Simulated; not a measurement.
# Tl2Br2N2H6, RPBE: a self-consistent calculation at fixed positions

Program: an electronic-structure code (development build), plane waves with its own PAW datasets. The cell is a known structure type with other elements put in, at an estimated volume. It was generated, and needn't be a real material.

## Input

Lengths are in Å, energies in eV and positions fractional. Keys for the starting density, mixing and convergence are left out.

```yaml
crystal:
  lattice:
    - [4.336448, 0.0, 0.0]
    - [0.0, 6.073777, 0.0]
    - [-0.918523, 0.0, 6.927364]
  atoms:
    - { symbol: Tl, position: [0.66743, 0.25, 0.03322] }
    - { symbol: Tl, position: [0.33257, 0.75, 0.96678] }
    - { symbol: Br, position: [0.0431, 0.25, 0.76817] }
    - { symbol: Br, position: [0.9569, 0.75, 0.23183] }
    - { symbol: "N", position: [0.4612, 0.25, 0.315] }
    - { symbol: "N", position: [0.5388, 0.75, 0.685] }
    - { symbol: H, position: [0.633923, 0.25, 0.436314] }
    - { symbol: H, position: [0.366077, 0.75, 0.563686] }
    - { symbol: H, position: [0.335108, 0.398626, 0.313801] }
    - { symbol: H, position: [0.664892, 0.898626, 0.686199] }
    - { symbol: H, position: [0.664892, 0.601374, 0.686199] }
    - { symbol: H, position: [0.335108, 0.101374, 0.313801] }
kpoints:
  mp_grid: { grid: [4, 3, 3], shift: [0.5, 0.5, 0.5] }
magnetization:
  spin_polarized: false
scf:
  occupations: { method: fermi_dirac, width: 0.0377 }
  lower_state_search: "off"
hamiltonian:
  pseudopotentials: { kind: paw }
  xc: rpbe
basis:
  ecutwfc: 420
```

## Result

- Free energy: -29366.1200 eV per cell, -2447.1767 eV per atom (its zero depends on the PAW datasets)
- Energy extrapolated to zero smearing: -29366.1200 eV per cell
- Valence electrons: 56
- k-points at the start of the run: 12
- Spin: not polarised

Electrons near each atom are the smooth valence density's integral over a sphere (radii in Å: Tl 1.40, Br 1.40, N 1.02, H 0.66). The spheres may overlap, only waves up to 11 Å⁻¹ are summed, and the values aren't ionic charges.

| Atom | Electrons |
|---|---|
| Tl 1 | 11.38 |
| Tl 2 | 11.38 |
| Br 3 | 6.17 |
| Br 4 | 6.17 |
| N 5 | 5.43 |
| N 6 | 5.43 |
| H 7 | 0.89 |
| H 8 | 0.89 |
| H 9 | 0.89 |
| H 10 | 0.89 |
| H 11 | 0.89 |
| H 12 | 0.89 |

Long-wave Fourier components of the smooth valence density, as its integral over the cell times exp(-iG·r), in electrons:

| h k l | d, Å | Re | Im |
|---|---|---|---|
| 0 0 1 | 6.927 | 16.8 | 0.00 |
| 0 1 1 | 4.567 | -4.34 | 0.00 |
| 0 1 -1 | 4.567 | 4.34 | 0.00 |
| 1 0 0 | 4.299 | -11.0 | 0.00 |
| 1 0 -1 | 3.889 | -4.97 | 0.00 |
| 1 1 0 | 3.509 | 9.72 | 0.00 |
| 1 -1 0 | 3.509 | -9.72 | 0.00 |
| 0 0 2 | 3.464 | 1.40 | 0.00 |
| 1 0 1 | 3.455 | -1.17 | 0.00 |
| 1 1 -1 | 3.275 | -2.51 | 0.00 |
| 1 -1 -1 | 3.275 | 2.51 | 0.00 |
| 0 2 0 | 3.037 | -27.7 | 0.00 |
| 0 1 2 | 3.009 | 2.60 | 0.00 |
| 0 1 -2 | 3.009 | -2.60 | 0.00 |

This state isn't known to be the ground state.
